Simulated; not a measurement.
# Gd3S3Se3, a composed functional: a self-consistent calculation at fixed positions

Program: an electronic-structure code (development build), plane waves with its own PAW datasets. The cell is a known structure type with other elements put in, then strained and with its atoms displaced. It was generated, and needn't be a real material.

## Input

Lengths are in Å, energies in eV and positions fractional. Keys for the starting density, mixing and convergence are left out.

```yaml
crystal:
  lattice:
    - [5.06403, 8.766228, -0.007454]
    - [-5.057703, 8.762575, -6.6e-05]
    - [-0.002876, -0.00169, 3.946427]
  atoms:
    - { symbol: Gd, position: [0.805406, 0.371925, 0.482944] }
    - { symbol: Gd, position: [0.37211, 0.815793, 0.509304] }
    - { symbol: Gd, position: [0.817264, 0.823054, 0.520216] }
    - { symbol: S, position: [0.17953, 0.18667, 0.477817] }
    - { symbol: S, position: [0.174302, 0.640582, 0.498572] }
    - { symbol: S, position: [0.61659, 0.190791, 0.527917] }
    - { symbol: Se, position: [0.511148, 0.964732, 0.959974] }
    - { symbol: Se, position: [0.978119, 0.504749, 0.003342] }
    - { symbol: Se, position: [0.509204, 0.523346, 0.980774] }
kpoints:
  mp_grid: { grid: [2, 2, 5], shift: [0.0, 0.0, 0.0] }
magnetization:
  spin_polarized: false
scf:
  occupations: { method: fermi_dirac }
  lower_state_search: standard
hamiltonian:
  pseudopotentials: { kind: paw }
  xc: { exchange: r2scan, correlation: pbesol }
basis:
  ecutwfc: 500
```

## Result

- Free energy: -47230.4571 eV per cell, -5247.8286 eV per atom (its zero depends on the PAW datasets)
- Energy extrapolated to zero smearing: -47230.1159 eV per cell
- Valence electrons: 120
- k-points at the start of the run: 12
- Spin: not polarised

Electrons near each atom are the smooth valence density's integral over a sphere (radii in Å: Gd 1.40, S 1.32, Se 1.40). The spheres may overlap, only waves up to 11 Å⁻¹ are summed, and the values aren't ionic charges.

| Atom | Electrons |
|---|---|
| Gd 1 | 15.61 |
| Gd 2 | 15.61 |
| Gd 3 | 15.60 |
| S 4 | 4.92 |
| S 5 | 4.95 |
| S 6 | 4.93 |
| Se 7 | 14.81 |
| Se 8 | 14.74 |
| Se 9 | 14.82 |

Long-wave Fourier components of the smooth valence density, as its integral over the cell times exp(-iG·r), in electrons:

| h k l | d, Å | Re | Im |
|---|---|---|---|
| 1 0 0 | 8.768 | -13.8 | 16.3 |
| 1 1 0 | 8.764 | -11.9 | -18.1 |
| 0 1 0 | 8.763 | -12.5 | 17.9 |
| 2 1 0 | 5.062 | -29.5 | 3.91 |
| 1 -1 0 | 5.061 | -29.1 | 1.69 |
| 1 2 0 | 5.059 | -29.3 | 1.84 |
| 2 0 0 | 4.384 | 14.8 | 21.2 |
| 2 2 0 | 4.382 | 11.0 | -21.5 |
| 0 2 0 | 4.381 | 13.3 | 24.8 |
| 0 0 1 | 3.946 | -11.7 | 5.52 |
| 1 0 -1 | 3.601 | -12.2 | -0.61 |
| 1 1 -1 | 3.600 | -12.7 | 5.18 |
| 0 1 1 | 3.599 | -18.6 | -0.94 |
| 1 1 1 | 3.597 | -16.3 | 1.04 |

This state isn't known to be the ground state.
